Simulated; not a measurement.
# ReCaSr2O6, PBE +U with spin-orbit coupling: a self-consistent calculation at fixed positions

Program: an electronic-structure code (development build), plane waves with its own PAW datasets. The cell is a known structure type with other elements put in, at an estimated volume. It was generated, and needn't be a real material.

## Input

Lengths are in Å, energies in eV and positions fractional. Keys for the starting density, mixing and convergence are left out.

```yaml
crystal:
  lattice:
    - [0.0, 4.17768851, 4.17768851]
    - [4.17768851, 0.0, 4.17768851]
    - [4.17768851, 4.17768851, 0.0]
  atoms:
    - { symbol: Re, position: [0.0, 0.0, 0.0] }
    - { symbol: Ca, position: [0.5, 0.5, 0.5] }
    - { symbol: Sr, position: [0.25, 0.25, 0.25] }
    - { symbol: Sr, position: [0.75, 0.75, 0.75] }
    - { symbol: O, position: [0.772878171, 0.227121829, 0.227121829] }
    - { symbol: O, position: [0.227121829, 0.772878171, 0.772878171] }
    - { symbol: O, position: [0.227121829, 0.772878171, 0.227121829] }
    - { symbol: O, position: [0.772878171, 0.227121829, 0.772878171] }
    - { symbol: O, position: [0.227121829, 0.227121829, 0.772878171] }
    - { symbol: O, position: [0.772878171, 0.772878171, 0.227121829] }
kpoints:
  mp_grid: { grid: [4, 4, 4], shift: [0.0, 0.0, 0.0] }
magnetization:
  noncollinear: true
  spin_orbit: true
scf:
  occupations: { method: fermi_dirac }
hamiltonian:
  pseudopotentials: { kind: paw_fr }
  xc: pbe
  hubbard:
    projectors: all-electron-ortho-atomic
    sites: [{ species: Re, l: d, u_eff: 2.01 }]
basis:
  ecutwfc: 420
```

## Result

- Free energy: -23213.5407 eV per cell, -2321.3541 eV per atom (its zero depends on the PAW datasets)
- Energy extrapolated to zero smearing: -23213.4736 eV per cell
- Valence electrons: 81
- k-points at the start of the run: 8
- Spin: spinor wavefunctions, with every site's spin moment under 0.01 μB

Electrons near each atom are the smooth valence density's integral over a sphere (radii in Å: Re 1.40, Ca 1.40, Sr 1.40, O 0.95). The spheres may overlap, only waves up to 11 Å⁻¹ are summed, and the values aren't ionic charges.

| Atom | Electrons |
|---|---|
| Re 1 | 14.91 |
| Ca 2 | 8.81 |
| Sr 3 | 7.93 |
| Sr 4 | 7.93 |
| O 5 | 5.73 |
| O 6 | 5.73 |
| O 7 | 5.73 |
| O 8 | 5.73 |
| O 9 | 5.73 |
| O 10 | 5.73 |

Eigenvalues of the Hubbard occupation matrices (spin and orbital together):

- Re 1 5d: 0.40 0.40 0.43 0.43 0.43 0.43 0.56 0.56 0.56 0.56

Long-wave Fourier components of the smooth valence density, as its integral over the cell times exp(-iG·r), in electrons:

| h k l | d, Å | Re | Im |
|---|---|---|---|
| 0 0 1 | 4.824 | 8.34 | 0.00 |
| 0 1 0 | 4.824 | 8.34 | 0.00 |
| 1 0 0 | 4.824 | 8.34 | 0.00 |
| 1 1 1 | 4.824 | 8.34 | 0.00 |
| 0 1 1 | 4.178 | 16.0 | 0.00 |
| 1 0 1 | 4.178 | 16.0 | 0.00 |
| 1 1 0 | 4.178 | 16.0 | 0.00 |
| 0 1 -1 | 2.954 | 14.2 | 0.00 |
| 1 0 -1 | 2.954 | 14.2 | 0.00 |
| 1 1 2 | 2.954 | 14.2 | 0.00 |
| 1 2 1 | 2.954 | 14.2 | 0.00 |
| 1 -1 0 | 2.954 | 14.2 | 0.00 |
| 2 1 1 | 2.954 | 14.2 | 0.00 |
| 1 1 -1 | 2.519 | 0.63 | 0.00 |

A later search on this cell and these settings reached a state 5.0 meV per atom lower, so the state above isn't the ground state.
